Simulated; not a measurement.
# NaCrS2, PBE: a self-consistent calculation at fixed positions

Program: an electronic-structure code (development build), plane waves with its own PAW datasets. The cell is a known structure type with other elements put in, at an estimated volume. It was generated, and needn't be a real material.

## Input

Lengths are in Å, energies in eV and positions fractional. Keys for the starting density, mixing and convergence are left out.

```yaml
crystal:
  lattice:
    - [1.78121106, 3.08514232, 0.0]
    - [-1.78121106, 3.08514232, 0.0]
    - [0.0, -2.05676155, 6.48922555]
  atoms:
    - { symbol: Na, position: [0.5, 0.5, 0.5] }
    - { symbol: Cr, position: [0.0, 0.0, 0.0], spin: 3, spin_axis: [1.0, 0.0, 0.0] }
    - { symbol: S, position: [0.2656, 0.2656, 0.7968] }
    - { symbol: S, position: [0.7344, 0.7344, 0.2032] }
kpoints:
  mp_grid: { grid: [6, 6, 3], shift: [0.0, 0.0, 0.5] }
magnetization:
  noncollinear: true
  spin_orbit: false
  spin_spiral: { q: [0.125, 0.0, 0.0] }
scf:
  occupations: { method: fermi_dirac }
hamiltonian:
  pseudopotentials: { kind: paw }
  xc: pbe
basis:
  ecutwfc: 420
```

## Result

- Free energy: -6672.1117 eV per cell, -1668.0279 eV per atom (its zero depends on the PAW datasets)
- Energy extrapolated to zero smearing: -6672.1114 eV per cell
- Valence electrons: 35
- k-points at the start of the run: 56
- Spin: spinor wavefunctions

Electrons near each atom are the smooth valence density's integral over a sphere (radii in Å: Na 1.40, Cr 1.40, S 1.32). The spheres may overlap, only waves up to 11 Å⁻¹ are summed, and the values aren't ionic charges. The spin moments are the program's own, under a smooth weight round each atom that overlaps its neighbours', so an atom can show some of a neighbour's spin and they needn't add up to the total. Each is in the spiral's frame at its atom.

| Atom | Electrons | Spin moment (x, y, z), μB |
|---|---|---|
| Na 1 | 8.33 | 0.00, 0.00, 0.00 |
| Cr 2 | 13.31 | 2.65, 0.00, 0.00 |
| S 3 | 5.42 | 0.01, 0.00, 0.00 |
| S 4 | 5.42 | 0.01, 0.00, 0.00 |

Long-wave Fourier components of the smooth valence density, as its integral over the cell times exp(-iG·r), in electrons:

| h k l | d, Å | Re | Im |
|---|---|---|---|
| 0 0 1 | 6.489 | 7.35 | 0.00 |
| 0 0 2 | 3.245 | 11.6 | 0.00 |
| 0 1 0 | 3.047 | 2.21 | 0.00 |
| 1 0 0 | 3.047 | 2.21 | 0.00 |
| 1 1 -1 | 3.047 | 2.21 | 0.00 |
| 0 1 -1 | 2.941 | 10.8 | 0.00 |
| 1 0 -1 | 2.941 | 10.8 | 0.00 |
| 1 1 0 | 2.941 | 10.8 | 0.00 |
| 1 0 1 | 2.606 | 18.4 | 0.00 |
| 0 1 1 | 2.606 | 18.4 | 0.00 |
| 1 1 -2 | 2.606 | 18.4 | 0.00 |
| 0 1 -2 | 2.418 | 0.40 | 0.00 |
| 1 0 -2 | 2.418 | 0.41 | 0.00 |
| 1 1 1 | 2.418 | 0.40 | 0.00 |

This state isn't known to be the ground state.
